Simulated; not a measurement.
# O8B6, PBE: a self-consistent calculation at fixed positions

Program: an electronic-structure code (development build), plane waves with its own PAW datasets. The cell is a crystal's, with a point defect. It was generated, and needn't be a real material.

## Input

Lengths are in Å, energies in eV and positions fractional. Keys for the starting density, mixing and convergence are left out.

```yaml
crystal:
  lattice:
    - [2.266777, 3.775482, -0.071138]
    - [-1.965387, 3.601474, -0.034403]
    - [-0.070659, -0.117204, 8.306683]
  atoms:
    - { symbol: O, position: [0.555388, 0.834944, 0.001242] }
    - { symbol: O, position: [0.595783, 0.565567, 0.331962] }
    - { symbol: O, position: [0.866001, 0.58186, 0.6734] }
    - { symbol: O, position: [0.155274, 0.467828, 0.074202] }
    - { symbol: O, position: [0.437684, 0.412079, 0.746463] }
    - { symbol: B, position: [0.225926, 0.182709, 0.972028] }
    - { symbol: B, position: [0.60387, 0.216991, 0.307022] }
    - { symbol: B, position: [0.174002, 0.576947, 0.645489] }
    - { symbol: O, position: [0.00711, 0.181192, 0.86311] }
    - { symbol: O, position: [0.858819, 0.991658, 0.21802] }
    - { symbol: O, position: [0.168879, 0.811353, 0.534837] }
    - { symbol: B, position: [0.799949, 0.815248, 0.082735] }
    - { symbol: B, position: [0.398945, 0.826861, 0.432199] }
    - { symbol: B, position: [0.779543, 0.39014, 0.756342] }
kpoints:
  mp_grid: { grid: [5, 5, 2], shift: [0.0, 0.5, 0.0] }
magnetization:
  spin_polarized: false
scf:
  occupations: { method: cold, width: 0.0356 }
  lower_state_search: "off"
hamiltonian:
  pseudopotentials: { kind: paw }
  xc: pbe
total_charge: -1
basis:
  ecutwfc: 420
```

## Result

- Free energy: -5471.8958 eV per cell, -390.8497 eV per atom (its zero depends on the PAW datasets)
- Energy extrapolated to zero smearing: -5471.8959 eV per cell
- Valence electrons: 67
- k-points at the start of the run: 26
- Spin: not polarised

Electrons near each atom are the smooth valence density's integral over a sphere (radii in Å: O 0.95, B 1.15). The spheres may overlap, only waves up to 11 Å⁻¹ are summed, and the values aren't ionic charges.

| Atom | Electrons |
|---|---|
| O 1 | 6.16 |
| O 2 | 6.08 |
| O 3 | 6.19 |
| O 4 | 6.01 |
| O 5 | 6.09 |
| B 6 | 5.56 |
| B 7 | 4.57 |
| B 8 | 5.94 |
| O 9 | 6.25 |
| O 10 | 6.11 |
| O 11 | 6.10 |
| B 12 | 5.56 |
| B 13 | 4.68 |
| B 14 | 6.10 |

Long-wave Fourier components of the smooth valence density, as its integral over the cell times exp(-iG·r), in electrons:

| h k l | d, Å | Re | Im |
|---|---|---|---|
| 0 0 1 | 8.303 | 4.49 | 3.39 |
| 0 0 2 | 4.152 | -3.22 | -3.19 |
| 1 0 0 | 3.797 | 2.28 | 1.50 |
| 1 1 0 | 3.678 | 2.05 | -1.10 |
| 0 1 0 | 3.539 | -6.62 | 4.83 |
| 1 0 -1 | 3.490 | -3.16 | -3.19 |
| 1 0 1 | 3.417 | 6.63 | 5.04 |
| 1 1 -1 | 3.398 | -15.0 | 1.49 |
| 1 1 1 | 3.329 | -7.15 | -1.93 |
| 0 1 -1 | 3.256 | -0.80 | 0.49 |
| 0 1 1 | 3.255 | 8.26 | -14.1 |
| 1 0 -2 | 2.842 | 2.52 | -3.95 |
| 1 1 -2 | 2.791 | -19.2 | -11.9 |
| 0 0 3 | 2.768 | 6.74 | -2.31 |

This state isn't known to be the ground state.
